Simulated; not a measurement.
# Cu2P2Li4, r2SCAN: a self-consistent calculation at fixed positions

Program: an electronic-structure code (development build), plane waves with its own PAW datasets. The cell is strained, with displaced atoms. It was generated, and needn't be a real material.

## Input

Lengths are in Å, energies in eV and positions fractional. Keys for the starting density, mixing and convergence are left out.

```yaml
crystal:
  lattice:
    - [3.936333, 0.006373, -0.00446]
    - [-1.962648, 3.413814, 0.002572]
    - [-0.008492, 0.000752, 7.511726]
  atoms:
    - { symbol: Cu, position: [0.94043, 0.996715, 0.260183] }
    - { symbol: Cu, position: [0.046028, 0.008961, 0.735435] }
    - { symbol: P, position: [0.668965, 0.324951, 0.238962] }
    - { symbol: P, position: [0.357182, 0.657415, 0.734975] }
    - { symbol: Li, position: [0.658174, 0.333542, 0.597505] }
    - { symbol: Li, position: [0.331539, 0.665865, 0.090969] }
    - { symbol: Li, position: [0.61889, 0.340199, 0.897848] }
    - { symbol: Li, position: [0.38249, 0.71936, 0.427048] }
kpoints:
  mp_grid: { grid: [5, 5, 3], shift: [0.5, 0.5, 0.0] }
magnetization:
  spin_polarized: false
scf:
  occupations: { method: fermi_dirac }
  lower_state_search: "off"
hamiltonian:
  pseudopotentials: { kind: paw }
  xc: r2scan
basis:
  ecutwfc: 500
```

## Result

- Free energy: -15605.5260 eV per cell, -1950.6907 eV per atom (its zero depends on the PAW datasets)
- Energy extrapolated to zero smearing: -15605.5171 eV per cell
- Valence electrons: 60
- k-points at the start of the run: 38
- Spin: not polarised

Electrons near each atom are the smooth valence density's integral over a sphere (radii in Å: Cu 1.40, P 1.39, Li 1.40). The spheres may overlap, only waves up to 11 Å⁻¹ are summed, and the values aren't ionic charges.

| Atom | Electrons |
|---|---|
| Cu 1 | 18.98 |
| Cu 2 | 18.95 |
| P 3 | 5.00 |
| P 4 | 4.94 |
| Li 5 | 3.20 |
| Li 6 | 3.02 |
| Li 7 | 3.13 |
| Li 8 | 3.12 |

Long-wave Fourier components of the smooth valence density, as the integral over the cell of the density times exp(-iG·r), in electrons:

| h k l | d, Å | Re | Im |
|---|---|---|---|
| 0 0 1 | 7.512 | -3.13 | 0.45 |
| 0 0 2 | 3.756 | -33.3 | -1.98 |
| 0 1 0 | 3.417 | 24.9 | -0.41 |
| 1 0 0 | 3.416 | 21.3 | 1.40 |
| 1 -1 0 | 3.406 | 24.0 | 1.78 |
| 1 0 -1 | 3.111 | -11.7 | 0.01 |
| 0 1 1 | 3.111 | -1.41 | -1.21 |
| 0 1 -1 | 3.110 | -4.14 | 0.27 |
| 1 0 1 | 3.107 | 7.86 | -0.41 |
| 1 -1 -1 | 3.105 | -10.5 | -1.78 |
| 1 -1 1 | 3.100 | 7.08 | 0.76 |
| 1 0 -2 | 2.529 | -23.9 | -0.60 |
| 0 1 2 | 2.528 | -26.5 | 1.19 |
| 0 1 -2 | 2.527 | -26.2 | 1.33 |

This state isn't known to be the ground state.
